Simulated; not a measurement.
# NaO2Ni, r2SCAN with spin-orbit coupling: a self-consistent calculation at fixed positions

Program: an electronic-structure code (development build), plane waves with its own PAW datasets. The cell is a known structure type with other elements put in, then strained and with its atoms displaced. It was generated, and needn't be a real material.

## Input

Lengths are in Å, energies in eV and positions fractional. Keys for the starting density, mixing and convergence are left out.

```yaml
crystal:
  lattice:
    - [3.017004, 0.043092, 0.022605]
    - [-1.471183, 2.605993, -0.012445]
    - [0.012897, -1.753895, 4.991967]
  atoms:
    - { symbol: Na, position: [0.992866, 0.983258, 0.005493] }
    - { symbol: O, position: [0.186274, 0.418808, 0.70166] }
    - { symbol: O, position: [0.74717, 0.558241, 0.302438] }
    - { symbol: Ni, position: [0.531006, 0.993597, 0.479271], spin: 2, spin_axis: [-0.3182, 0.93305, 0.16781] }
kpoints:
  mp_grid: { grid: [7, 7, 4], shift: [0.5, 0.0, 0.5] }
magnetization:
  noncollinear: true
  spin_orbit: true
scf:
  occupations: { method: fermi_dirac }
hamiltonian:
  pseudopotentials: { kind: paw_fr }
  xc: r2scan
basis:
  ecutwfc: 500
```

## Result

- Free energy: -8469.2421 eV per cell, -2117.3105 eV per atom (its zero depends on the PAW datasets)
- Energy extrapolated to zero smearing: -8469.2269 eV per cell
- Valence electrons: 39
- k-points at the start of the run: 196
- Spin: spinor wavefunctions
- Total spin moment of the cell: about (-0.3, 0.9, 0.2) μB

Electrons near each atom are the smooth valence density's integral over a sphere (radii in Å: Na 1.40, O 0.95, Ni 1.38). The spheres may overlap, only waves up to 11 Å⁻¹ are summed, and the values aren't ionic charges. The spin moments are the program's own, under a smooth weight round each atom that overlaps its neighbours', so an atom can show some of a neighbour's spin and they needn't add up to the total.

| Atom | Electrons | Spin moment (x, y, z), μB |
|---|---|---|
| Na 1 | 8.64 | 0.00, 0.01, 0.00 |
| O 2 | 5.64 | -0.03, 0.09, 0.02 |
| O 3 | 5.76 | -0.05, 0.14, 0.03 |
| Ni 4 | 18.27 | -0.28, 0.83, 0.15 |

Long-wave Fourier components of the smooth valence density, as its integral over the cell times exp(-iG·r), in electrons:

| h k l | d, Å | Re | Im |
|---|---|---|---|
| 0 0 1 | 4.991 | -11.3 | -2.26 |
| 1 0 0 | 2.614 | -4.49 | 3.02 |
| 0 1 -1 | 2.588 | -7.19 | 1.88 |
| 1 -1 0 | 2.541 | -3.88 | 2.72 |
| 0 0 2 | 2.495 | 11.6 | 2.88 |
| 1 0 -1 | 2.487 | 10.1 | -5.13 |
| 0 1 0 | 2.478 | 11.2 | 0.63 |
| 1 -1 1 | 2.453 | 10.5 | -2.81 |
| 1 0 1 | 2.175 | 22.6 | 0.50 |
| 0 1 -2 | 2.151 | 22.7 | -0.82 |
| 1 -1 -1 | 2.113 | 21.2 | -3.21 |
| 0 1 1 | 1.974 | -0.92 | -1.13 |
| 1 0 -2 | 1.971 | -1.60 | 5.72 |
| 1 -1 2 | 1.970 | -2.93 | -0.68 |

This state isn't known to be the ground state.
